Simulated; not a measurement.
# NiCa2N2, PBE: a self-consistent calculation at fixed positions

Program: an electronic-structure code (development build), plane waves with its own PAW datasets. The cell is strained, with displaced atoms. It was generated, and needn't be a real material.

## Input

Lengths are in Å, energies in eV and positions fractional. Keys for the starting density, mixing and convergence are left out.

```yaml
crystal:
  lattice:
    - [-0.005142, 3.650204, 0.069861]
    - [3.523315, -0.005142, -0.0121]
    - [1.77974, 1.703282, -6.143195]
  atoms:
    - { symbol: Ni, position: [0.021415, 0.993824, 0.00955] }
    - { symbol: Ca, position: [0.372021, 0.330597, 0.30458] }
    - { symbol: Ca, position: [0.655699, 0.665183, 0.695072] }
    - { symbol: "N", position: [0.16573, 0.138249, 0.711529] }
    - { symbol: "N", position: [0.856769, 0.897302, 0.28041] }
kpoints:
  mp_grid: { grid: [5, 5, 3], shift: [0.5, 0.0, 0.0] }
magnetization:
  spin_polarized: false
scf:
  occupations: { method: fermi_dirac }
  lower_state_search: "off"
hamiltonian:
  pseudopotentials: { kind: paw }
  xc: pbe
basis:
  ecutwfc: 420
```

## Result

- Free energy: -10244.3820 eV per cell, -2048.8764 eV per atom (its zero depends on the PAW datasets)
- Energy extrapolated to zero smearing: -10244.3083 eV per cell
- Valence electrons: 48
- k-points at the start of the run: 38
- Spin: not polarised

Electrons near each atom are the smooth valence density's integral over a sphere (radii in Å: Ni 1.38, Ca 1.40, N 1.02). The spheres may overlap, only waves up to 11 Å⁻¹ are summed, and the values aren't ionic charges.

| Atom | Electrons |
|---|---|
| Ni 1 | 18.44 |
| Ca 2 | 8.60 |
| Ca 3 | 8.58 |
| N 4 | 4.76 |
| N 5 | 4.90 |

Long-wave Fourier components of the smooth valence density, as its integral over the cell times exp(-iG·r), in electrons:

| h k l | d, Å | Re | Im |
|---|---|---|---|
| 0 0 1 | 6.169 | 8.97 | -1.04 |
| 1 0 0 | 3.536 | 10.8 | -1.59 |
| 1 0 1 | 3.462 | 12.9 | -2.46 |
| 0 1 1 | 3.394 | 10.1 | -0.74 |
| 0 1 0 | 3.382 | 13.6 | -0.16 |
| 0 0 2 | 3.084 | -1.75 | -2.02 |
| 1 0 -1 | 2.783 | 17.0 | -1.28 |
| 0 1 2 | 2.684 | 16.5 | -0.53 |
| 1 0 2 | 2.678 | 17.0 | -3.98 |
| 0 1 -1 | 2.667 | 17.6 | 2.10 |
| 1 -1 0 | 2.538 | 27.3 | -2.82 |
| 1 1 1 | 2.531 | 27.4 | -3.52 |
| 1 -1 -1 | 2.373 | 7.73 | -1.19 |
| 1 1 0 | 2.360 | 7.56 | -0.69 |

This state isn't known to be the ground state.
